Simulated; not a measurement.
# Ge2Ca4, RPBE with spin-orbit coupling: a self-consistent calculation at fixed positions

Program: an electronic-structure code (development build), plane waves with its own PAW datasets. The cell matches entry 1535808 of the Crystallography Open Database, at 1.003 times its volume per atom.

## Input

Lengths are in Å, energies in eV and positions fractional. Keys for the starting density, mixing and convergence are left out.

```yaml
crystal:
  lattice:
    - [2.756243, 4.773951, 0.0]
    - [-2.756243, 4.773951, 0.0]
    - [0.0, 0.0, 7.178143]
  atoms:
    - { symbol: Ge, position: [0.3333, 0.3334, 0.276] }
    - { symbol: Ge, position: [0.6666, 0.6667, 0.776] }
    - { symbol: Ca, position: [0.0, 0.0, 0.028] }
    - { symbol: Ca, position: [0.0, 0.0, 0.528] }
    - { symbol: Ca, position: [0.3333, 0.3334, 0.796] }
    - { symbol: Ca, position: [0.6666, 0.6667, 0.296] }
kpoints:
  mp_grid: { grid: [4, 4, 3], shift: [0.0, 0.0, 0.5] }
magnetization:
  noncollinear: true
  spin_orbit: true
scf:
  occupations: { method: cold, width: 0.0114 }
hamiltonian:
  pseudopotentials: { kind: paw_fr }
  xc: rpbe
basis:
  ecutwfc: 420
```

## Result

- Free energy: -15889.4054 eV per cell, -2648.2342 eV per atom (its zero depends on the PAW datasets)
- Energy extrapolated to zero smearing: -15889.4054 eV per cell
- Valence electrons: 68
- k-points at the start of the run: 17
- Spin: spinor wavefunctions, with every site's spin moment under 0.01 μB

Electrons near each atom are the smooth valence density's integral over a sphere (radii in Å: Ge 1.40, Ca 1.40). The spheres may overlap, only waves up to 11 Å⁻¹ are summed, and the values aren't ionic charges.

| Atom | Electrons |
|---|---|
| Ge 1 | 12.68 |
| Ge 2 | 12.68 |
| Ca 3 | 8.36 |
| Ca 4 | 8.36 |
| Ca 5 | 8.39 |
| Ca 6 | 8.39 |

Long-wave Fourier components of the smooth valence density, as the integral over the cell of the density times exp(-iG·r), in electrons:

| h k l | d, Å | Re | Im |
|---|---|---|---|
| 0 1 0 | 4.774 | -4.55 | 0.01 |
| 1 0 0 | 4.774 | -4.55 | -0.01 |
| 1 1 0 | 4.774 | -4.53 | 0.00 |
| 0 1 1 | 3.975 | -7.88 | -0.19 |
| 0 1 -1 | 3.975 | 7.88 | -0.20 |
| 1 0 1 | 3.975 | -7.88 | -0.20 |
| 1 0 -1 | 3.975 | 7.88 | -0.19 |
| 1 1 1 | 3.975 | 7.88 | 0.19 |
| 1 1 -1 | 3.975 | -7.88 | 0.19 |
| 0 0 2 | 3.589 | -18.9 | 9.42 |
| 0 1 2 | 2.869 | 23.4 | -9.63 |
| 0 1 -2 | 2.869 | 23.4 | 9.62 |
| 1 0 2 | 2.869 | 23.4 | -9.62 |
| 1 0 -2 | 2.869 | 23.4 | 9.63 |

This state isn't known to be the ground state.
